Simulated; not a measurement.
# Si2Ir2Nd, a composed functional: a self-consistent calculation at fixed positions

Program: an electronic-structure code (development build), plane waves with its own PAW datasets. The cell is a known structure type with other elements put in, at an estimated volume. It was generated, and needn't be a real material.

## Input

Lengths are in Å, energies in eV and positions fractional. Keys for the starting density, mixing and convergence are left out.

```yaml
crystal:
  lattice:
    - [0.0, 4.233023, 0.0]
    - [4.233023, 0.0, 0.0]
    - [2.116511, 2.116511, -5.021676]
  atoms:
    - { symbol: Si, position: [0.375, 0.375, 0.25] }
    - { symbol: Si, position: [0.625, 0.625, 0.75] }
    - { symbol: Ir, position: [0.75, 0.25, 0.5] }
    - { symbol: Ir, position: [0.25, 0.75, 0.5] }
    - { symbol: Nd, position: [0.0, 0.0, 0.0] }
kpoints:
  mp_grid: { grid: [5, 5, 4], shift: [0.0, 0.0, 0.5] }
magnetization:
  spin_polarized: false
scf:
  occupations: { method: fermi_dirac }
  lower_state_search: standard
hamiltonian:
  pseudopotentials: { kind: paw }
  xc: { exchange: r2scan, correlation: pbesol }
basis:
  ecutwfc: 500
```

## Result

- Free energy: -32564.6967 eV per cell, -6512.9393 eV per atom (its zero depends on the PAW datasets)
- Energy extrapolated to zero smearing: -32564.5348 eV per cell
- Valence electrons: 56
- k-points at the start of the run: 50 (the crystal's symmetry wasn't imposed)
- Spin: not polarised

Electrons near each atom are the smooth valence density's integral over a sphere (radii in Å: Si 1.40, Ir 1.40, Nd 1.40). The spheres may overlap, only waves up to 11 Å⁻¹ are summed, and the values aren't ionic charges.

| Atom | Electrons |
|---|---|
| Si 1 | 3.81 |
| Si 2 | 3.81 |
| Ir 3 | 16.13 |
| Ir 4 | 16.13 |
| Nd 5 | 11.50 |

Long-wave Fourier components of the smooth valence density, as its integral over the cell times exp(-iG·r), in electrons:

| h k l | d, Å | Re | Im |
|---|---|---|---|
| 0 0 1 | 5.022 | -17.5 | 0.00 |
| 0 1 0 | 3.901 | 5.93 | 0.00 |
| 1 0 0 | 3.901 | 5.92 | 0.00 |
| 0 1 1 | 3.901 | 5.93 | 0.00 |
| 1 0 1 | 3.901 | 5.92 | 0.00 |
| 1 -1 0 | 2.993 | -11.4 | 0.00 |
| 1 1 1 | 2.993 | -11.4 | 0.00 |
| 0 1 -1 | 2.626 | 6.35 | 0.00 |
| 1 0 -1 | 2.626 | 6.36 | 0.00 |
| 0 1 2 | 2.626 | 6.35 | 0.00 |
| 1 0 2 | 2.626 | 6.36 | 0.00 |
| 1 1 0 | 2.571 | 22.0 | 0.00 |
| 1 -1 1 | 2.571 | 22.0 | 0.00 |
| 1 -1 -1 | 2.571 | 22.0 | 0.00 |

This state isn't known to be the ground state.
